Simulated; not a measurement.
# SiRb3, a composed functional: a self-consistent calculation at fixed positions

Program: an electronic-structure code (development build), plane waves with its own PAW datasets. The cell is a known structure type with other elements put in, at an estimated volume. It was generated, and needn't be a real material.

## Input

Lengths are in Å, energies in eV and positions fractional. Keys for the starting density, mixing and convergence are left out.

```yaml
crystal:
  lattice:
    - [0.0, 3.977393, 3.977393]
    - [3.977393, 0.0, 3.977393]
    - [3.977393, 3.977393, 0.0]
  atoms:
    - { symbol: Si, position: [0.0, 0.0, 0.0] }
    - { symbol: Rb, position: [0.5, 0.5, 0.5] }
    - { symbol: Rb, position: [0.25, 0.25, 0.25] }
    - { symbol: Rb, position: [0.75, 0.75, 0.75] }
kpoints:
  mp_grid: { grid: [4, 4, 4], shift: [0.0, 0.0, 0.0] }
magnetization:
  spin_polarized: false
scf:
  occupations: { method: gaussian, width: 0.0164 }
  lower_state_search: "off"
hamiltonian:
  pseudopotentials: { kind: paw }
  xc: { exchange: { rpbe: 0.53, b88: 0.47 }, correlation: pbesol }
basis:
  ecutwfc: 420
```

## Result

- Free energy: -10490.4132 eV per cell, -2622.6033 eV per atom (its zero depends on the PAW datasets)
- Energy extrapolated to zero smearing: -10490.4117 eV per cell
- Valence electrons: 31
- k-points at the start of the run: 8
- Spin: not polarised

Electrons near each atom are the smooth valence density's integral over a sphere (radii in Å: Si 1.40, Rb 1.40). The spheres may overlap, only waves up to 11 Å⁻¹ are summed, and the values aren't ionic charges.

| Atom | Electrons |
|---|---|
| Si 1 | 3.02 |
| Rb 2 | 7.51 |
| Rb 3 | 7.54 |
| Rb 4 | 7.54 |

Long-wave Fourier components of the smooth valence density, as its integral over the cell times exp(-iG·r), in electrons:

| h k l | d, Å | Re | Im |
|---|---|---|---|
| 0 1 0 | 4.593 | -3.51 | 0.00 |
| 1 0 0 | 4.593 | -3.51 | 0.00 |
| 1 1 1 | 4.593 | -3.51 | 0.00 |
| 0 0 1 | 4.593 | -3.51 | 0.00 |
| 1 1 0 | 3.977 | -3.49 | 0.00 |
| 0 1 1 | 3.977 | -3.49 | 0.00 |
| 1 0 1 | 3.977 | -3.49 | 0.00 |
| 1 -1 0 | 2.812 | 12.2 | 0.00 |
| 1 2 1 | 2.812 | 12.2 | 0.00 |
| 2 1 1 | 2.812 | 12.2 | 0.00 |
| 0 1 -1 | 2.812 | 12.2 | 0.00 |
| 1 0 -1 | 2.812 | 12.2 | 0.00 |
| 1 1 2 | 2.812 | 12.2 | 0.00 |
| 1 -1 1 | 2.398 | -2.64 | 0.00 |

This state isn't known to be the ground state.
